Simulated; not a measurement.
# I2NC5H3Sr2F2Zn2P2, PBE: a self-consistent calculation at fixed positions

Program: an electronic-structure code (development build), plane waves with its own PAW datasets. The cell is a stack of two films. It was generated, and needn't be a real material.

## Input

Lengths are in Å, energies in eV and positions fractional. Keys for the starting density, mixing and convergence are left out.

```yaml
crystal:
  lattice:
    - [9.192795, -0.073504, 0.050627]
    - [0.504942, 4.265973, 0.050026]
    - [0.049548, 0.097763, 8.602971]
  atoms:
    - { symbol: I, position: [0.412026, 0.097135, 0.444821] }
    - { symbol: I, position: [0.044229, 0.832235, 0.257748] }
    - { symbol: "N", position: [0.7216, 0.899751, 0.314052] }
    - { symbol: C, position: [0.585949, 0.896529, 0.294353] }
    - { symbol: C, position: [0.818245, 0.759721, 0.224228] }
    - { symbol: C, position: [0.528194, 0.705332, 0.1624] }
    - { symbol: C, position: [0.805668, 0.572178, 0.083055] }
    - { symbol: H, position: [0.427957, 0.657778, 0.153547] }
    - { symbol: H, position: [0.893906, 0.463269, 0.022915] }
    - { symbol: C, position: [0.655447, 0.552035, 0.073677] }
    - { symbol: H, position: [0.775938, 0.252369, 0.510945] }
    - { symbol: Sr, position: [0.123362, 0.538677, 0.658959] }
    - { symbol: Sr, position: [0.441106, 0.078469, 0.870071] }
    - { symbol: F, position: [0.285844, 0.541894, 0.862732] }
    - { symbol: F, position: [0.291362, 0.06089, 0.654233] }
    - { symbol: Zn, position: [0.800886, 0.564613, 0.890012] }
    - { symbol: Zn, position: [0.804432, 0.020681, 0.653921] }
    - { symbol: P, position: [0.969074, 0.093366, 0.881597] }
    - { symbol: P, position: [0.629016, 0.545617, 0.653699] }
kpoints:
  mp_grid: { grid: [2, 4, 2], shift: [0.0, 0.5, 0.5] }
magnetization:
  spin_polarized: false
scf:
  occupations: { method: fermi_dirac }
  lower_state_search: "off"
hamiltonian:
  pseudopotentials: { kind: paw }
  xc: pbe
basis:
  ecutwfc: 420
```

## Result

- Free energy: -33561.1559 eV per cell, -1766.3766 eV per atom (its zero depends on the PAW datasets)
- Energy extrapolated to zero smearing: -33561.0602 eV per cell
- Valence electrons: 130
- k-points at the start of the run: 8
- Spin: not polarised

Electrons near each atom are the smooth valence density's integral over a sphere (radii in Å: I 1.40, N 1.02, C 1.06, H 0.66, Sr 1.40, F 0.96, Zn 1.40, P 1.39). The spheres may overlap, only waves up to 11 Å⁻¹ are summed, and the values aren't ionic charges.

| Atom | Electrons |
|---|---|
| I 1 | 15.20 |
| I 2 | 15.13 |
| N 3 | 5.71 |
| C 4 | 4.59 |
| C 5 | 4.60 |
| C 6 | 4.45 |
| C 7 | 4.97 |
| H 8 | 1.03 |
| H 9 | 1.03 |
| C 10 | 4.29 |
| H 11 | 0.61 |
| Sr 12 | 8.02 |
| Sr 13 | 8.02 |
| F 14 | 6.71 |
| F 15 | 6.77 |
| Zn 16 | 12.35 |
| Zn 17 | 11.32 |
| P 18 | 4.39 |
| P 19 | 4.21 |

Long-wave Fourier components of the smooth valence density, as its integral over the cell times exp(-iG·r), in electrons:

| h k l | d, Å | Re | Im |
|---|---|---|---|
| 1 0 0 | 9.137 | -1.64 | 8.82 |
| 0 0 1 | 8.601 | -3.90 | 7.71 |
| 1 0 1 | 6.290 | 11.6 | 10.9 |
| 1 0 -1 | 6.236 | 2.60 | 13.9 |
| 2 0 0 | 4.569 | -6.98 | 16.6 |
| 0 0 2 | 4.301 | -16.8 | 6.10 |
| 0 1 0 | 4.269 | 14.5 | 15.3 |
| 2 0 1 | 4.049 | -17.0 | -24.0 |
| 1 1 0 | 4.041 | -19.6 | 8.56 |
| 2 0 -1 | 4.020 | 11.8 | 24.5 |
| 1 0 2 | 3.904 | -10.9 | -10.1 |
| 1 0 -2 | 3.878 | -22.9 | 7.96 |
| 0 1 1 | 3.859 | -7.71 | 0.80 |
| 0 1 -1 | 3.790 | -45.5 | 21.0 |

This state isn't known to be the ground state.
